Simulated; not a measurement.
# B2W4, r2SCAN: a self-consistent calculation at fixed positions

Program: an electronic-structure code (development build), plane waves with its own PAW datasets. The cell is disordered. It was generated, and needn't be a real material.

## Input

Lengths are in Å, energies in eV and positions fractional. Keys for the starting density, mixing and convergence are left out.

```yaml
crystal:
  lattice:
    - [4.430638, -0.559919, 0.514452]
    - [0.558626, 4.680677, -0.475448]
    - [-0.478596, 0.08157, 3.872112]
  atoms:
    - { symbol: B, position: [0.947202, 0.910592, 0.555694] }
    - { symbol: B, position: [0.092001, 0.432162, 0.592455] }
    - { symbol: W, position: [0.227053, 0.203713, 0.037526] }
    - { symbol: W, position: [0.626716, 0.270216, 0.549687] }
    - { symbol: W, position: [0.3904, 0.754267, 0.392969] }
    - { symbol: W, position: [0.885994, 0.68994, 0.027103] }
kpoints:
  mp_grid: { grid: [4, 4, 5], shift: [0.0, 0.0, 0.0] }
magnetization:
  spin_polarized: false
scf:
  occupations: { method: cold, width: 0.0365 }
  lower_state_search: "off"
hamiltonian:
  pseudopotentials: { kind: paw }
  xc: r2scan
basis:
  ecutwfc: 500
```

## Result

- Free energy: -41898.1128 eV per cell, -6983.0188 eV per atom (its zero depends on the PAW datasets)
- Energy extrapolated to zero smearing: -41898.1128 eV per cell
- Valence electrons: 62
- k-points at the start of the run: 42
- Spin: not polarised

Electrons near each atom are the smooth valence density's integral over a sphere (radii in Å: B 1.15, W 1.40). The spheres may overlap, only waves up to 11 Å⁻¹ are summed, and the values aren't ionic charges.

| Atom | Electrons |
|---|---|
| B 1 | 3.08 |
| B 2 | 3.18 |
| W 3 | 12.62 |
| W 4 | 12.74 |
| W 5 | 12.78 |
| W 6 | 12.74 |

Long-wave Fourier components of the smooth valence density, as its integral over the cell times exp(-iG·r), in electrons:

| h k l | d, Å | Re | Im |
|---|---|---|---|
| 0 1 0 | 4.716 | -2.09 | 0.05 |
| 1 0 0 | 4.494 | -2.16 | -3.12 |
| 0 0 1 | 3.885 | -1.27 | -5.07 |
| 1 -1 0 | 3.285 | 1.02 | -8.18 |
| 1 1 0 | 3.223 | -3.62 | 0.39 |
| 0 1 -1 | 3.147 | -6.74 | 1.74 |
| 1 0 -1 | 2.956 | 18.5 | -5.28 |
| 1 0 1 | 2.922 | 8.25 | -1.53 |
| 0 1 1 | 2.870 | 6.20 | 0.10 |
| 1 -1 1 | 2.582 | 16.6 | -6.42 |
| 1 1 -1 | 2.574 | -13.2 | -1.30 |
| 1 -1 -1 | 2.441 | 10.4 | -5.18 |
| 1 1 1 | 2.397 | -20.0 | 0.58 |
| 0 2 0 | 2.358 | -17.6 | -3.41 |

This state isn't known to be the ground state.
